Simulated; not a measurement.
# O12Ca4Pt4, a composed functional: a self-consistent calculation at fixed positions

Program: an electronic-structure code (development build), plane waves with its own PAW datasets. The cell is disordered. It was generated, and needn't be a real material.

## Input

Lengths are in Å, energies in eV and positions fractional. Keys for the starting density, mixing and convergence are left out.

```yaml
crystal:
  lattice:
    - [6.254441, -0.332812, -0.647488]
    - [0.464761, 5.871834, -1.257573]
    - [-0.06924, 0.597763, 6.158475]
  atoms:
    - { symbol: O, position: [0.992001, 0.903257, 0.60509] }
    - { symbol: O, position: [0.929029, 0.151187, 0.742627] }
    - { symbol: O, position: [0.810493, 0.592956, 0.008919] }
    - { symbol: O, position: [0.000325, 0.802642, 0.849305] }
    - { symbol: Ca, position: [0.698365, 0.972689, 0.007513] }
    - { symbol: Ca, position: [0.260024, 0.214749, 0.966049] }
    - { symbol: Ca, position: [0.567183, 0.191872, 0.586498] }
    - { symbol: Ca, position: [0.106019, 0.492262, 0.588417] }
    - { symbol: O, position: [0.878539, 0.204871, 0.415102] }
    - { symbol: O, position: [0.720124, 0.322776, 0.221361] }
    - { symbol: O, position: [0.529044, 0.519796, 0.197673] }
    - { symbol: O, position: [0.965327, 0.219604, 0.17068] }
    - { symbol: O, position: [0.372291, 0.829738, 0.587702] }
    - { symbol: O, position: [0.456604, 0.565527, 0.510903] }
    - { symbol: O, position: [0.923773, 0.493854, 0.234683] }
    - { symbol: O, position: [0.7865, 0.615571, 0.741091] }
    - { symbol: Pt, position: [0.210876, 0.643321, 0.193822] }
    - { symbol: Pt, position: [0.484241, 0.578326, 0.864969] }
    - { symbol: Pt, position: [0.731929, 0.726099, 0.425419] }
    - { symbol: Pt, position: [0.174276, 0.03726, 0.385279] }
kpoints:
  mp_grid: { grid: [3, 3, 3], shift: [0.5, 0.5, 0.5] }
magnetization:
  spin_polarized: false
scf:
  occupations: { method: fermi_dirac, width: 0.0766 }
  lower_state_search: "off"
hamiltonian:
  pseudopotentials: { kind: paw }
  xc: { exchange: slater, correlation: vwn5 }
basis:
  ecutwfc: 420
```

## Result

- Free energy: -62702.8572 eV per cell, -3135.1429 eV per atom (its zero depends on the PAW datasets)
- Energy extrapolated to zero smearing: -62702.7255 eV per cell
- Valence electrons: 184
- k-points at the start of the run: 14
- Spin: not polarised

Electrons near each atom are the smooth valence density's integral over a sphere (radii in Å: O 0.95, Ca 1.40, Pt 1.40). The spheres may overlap, only waves up to 11 Å⁻¹ are summed, and the values aren't ionic charges.

| Atom | Electrons |
|---|---|
| O 1 | 5.53 |
| O 2 | 5.49 |
| O 3 | 5.56 |
| O 4 | 5.45 |
| Ca 5 | 8.68 |
| Ca 6 | 8.65 |
| Ca 7 | 8.72 |
| Ca 8 | 8.84 |
| O 9 | 5.60 |
| O 10 | 5.63 |
| O 11 | 5.62 |
| O 12 | 5.65 |
| O 13 | 5.51 |
| O 14 | 5.60 |
| O 15 | 5.65 |
| O 16 | 5.58 |
| Pt 17 | 17.08 |
| Pt 18 | 17.21 |
| Pt 19 | 17.14 |
| Pt 20 | 17.24 |

Long-wave Fourier components of the smooth valence density, as the integral over the cell of the density times exp(-iG·r), in electrons:

| h k l | d, Å | Re | Im |
|---|---|---|---|
| 1 0 0 | 6.249 | 7.48 | 4.20 |
| 0 0 1 | 6.107 | -13.0 | -12.2 |
| 0 1 0 | 5.980 | -18.5 | 19.2 |
| 1 0 -1 | 4.640 | -1.69 | 12.0 |
| 0 1 -1 | 4.529 | -10.7 | -5.53 |
| 1 1 0 | 4.394 | 15.5 | -13.4 |
| 1 -1 0 | 4.250 | 20.2 | 3.95 |
| 1 0 1 | 4.138 | -11.4 | -11.2 |
| 0 1 1 | 4.056 | -17.3 | 0.66 |
| 1 1 -1 | 3.875 | 11.2 | 12.1 |
| 1 -1 1 | 3.489 | -1.20 | 19.9 |
| 1 -1 -1 | 3.488 | 1.30 | -5.67 |
| 1 1 1 | 3.322 | -7.75 | 7.47 |
| 2 0 0 | 3.124 | -7.05 | -5.11 |

This state isn't known to be the ground state.
